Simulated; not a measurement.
# Si4Te4, r2SCAN: a self-consistent calculation at fixed positions

Program: an electronic-structure code (development build), plane waves with its own PAW datasets. The cell is a known structure type with other elements put in, at an estimated volume. It was generated, and needn't be a real material.

## Input

Lengths are in Å, energies in eV and positions fractional. Keys for the starting density, mixing and convergence are left out.

```yaml
crystal:
  lattice:
    - [7.304765, 0.0, 0.0]
    - [0.0, 3.890687, 0.0]
    - [0.0, 0.0, 5.648331]
  atoms:
    - { symbol: Si, position: [0.0703, 0.25, 0.8267] }
    - { symbol: Si, position: [0.4297, 0.75, 0.3267] }
    - { symbol: Si, position: [0.5703, 0.25, 0.6733] }
    - { symbol: Si, position: [0.9297, 0.75, 0.1733] }
    - { symbol: Te, position: [0.1716, 0.25, 0.37428] }
    - { symbol: Te, position: [0.3284, 0.75, 0.87428] }
    - { symbol: Te, position: [0.6716, 0.25, 0.12572] }
    - { symbol: Te, position: [0.8284, 0.75, 0.62572] }
kpoints:
  mp_grid: { grid: [3, 5, 3], shift: [0.5, 0.5, 0.5] }
magnetization:
  spin_polarized: false
scf:
  occupations: { method: gaussian, width: 0.0547 }
  lower_state_search: "off"
hamiltonian:
  pseudopotentials: { kind: paw }
  xc: r2scan
basis:
  ecutwfc: 500
```

## Result

- Free energy: -30531.4333 eV per cell, -3816.4292 eV per atom (its zero depends on the PAW datasets)
- Energy extrapolated to zero smearing: -30531.4333 eV per cell
- Valence electrons: 80
- k-points at the start of the run: 12
- Spin: not polarised

Electrons near each atom are the smooth valence density's integral over a sphere (radii in Å: Si 1.40, Te 1.40). The spheres may overlap, only waves up to 11 Å⁻¹ are summed, and the values aren't ionic charges.

| Atom | Electrons |
|---|---|
| Si 1 | 3.22 |
| Si 2 | 3.22 |
| Si 3 | 3.22 |
| Si 4 | 3.22 |
| Te 5 | 14.26 |
| Te 6 | 14.26 |
| Te 7 | 14.26 |
| Te 8 | 14.26 |

Long-wave Fourier components of the smooth valence density, as its integral over the cell times exp(-iG·r), in electrons:

| h k l | d, Å | Re | Im |
|---|---|---|---|
| 1 0 1 | 4.468 | -12.5 | 0.00 |
| 1 0 -1 | 4.468 | -12.5 | 0.00 |
| 2 0 0 | 3.652 | -19.9 | 0.00 |
| 0 1 1 | 3.204 | -23.8 | 0.00 |
| 0 1 -1 | 3.204 | 23.8 | 0.00 |
| 2 0 1 | 3.067 | -19.7 | 0.00 |
| 2 0 -1 | 3.067 | 19.7 | 0.00 |
| 1 1 1 | 2.934 | 22.1 | 0.00 |
| 1 1 -1 | 2.934 | 22.1 | 0.00 |
| 1 -1 1 | 2.934 | -22.1 | 0.00 |
| 1 -1 -1 | 2.934 | -22.1 | 0.00 |
| 0 0 2 | 2.824 | -2.24 | 0.00 |
| 2 1 0 | 2.663 | -30.0 | 0.00 |
| 2 -1 0 | 2.663 | 30.0 | 0.00 |

This state isn't known to be the ground state.
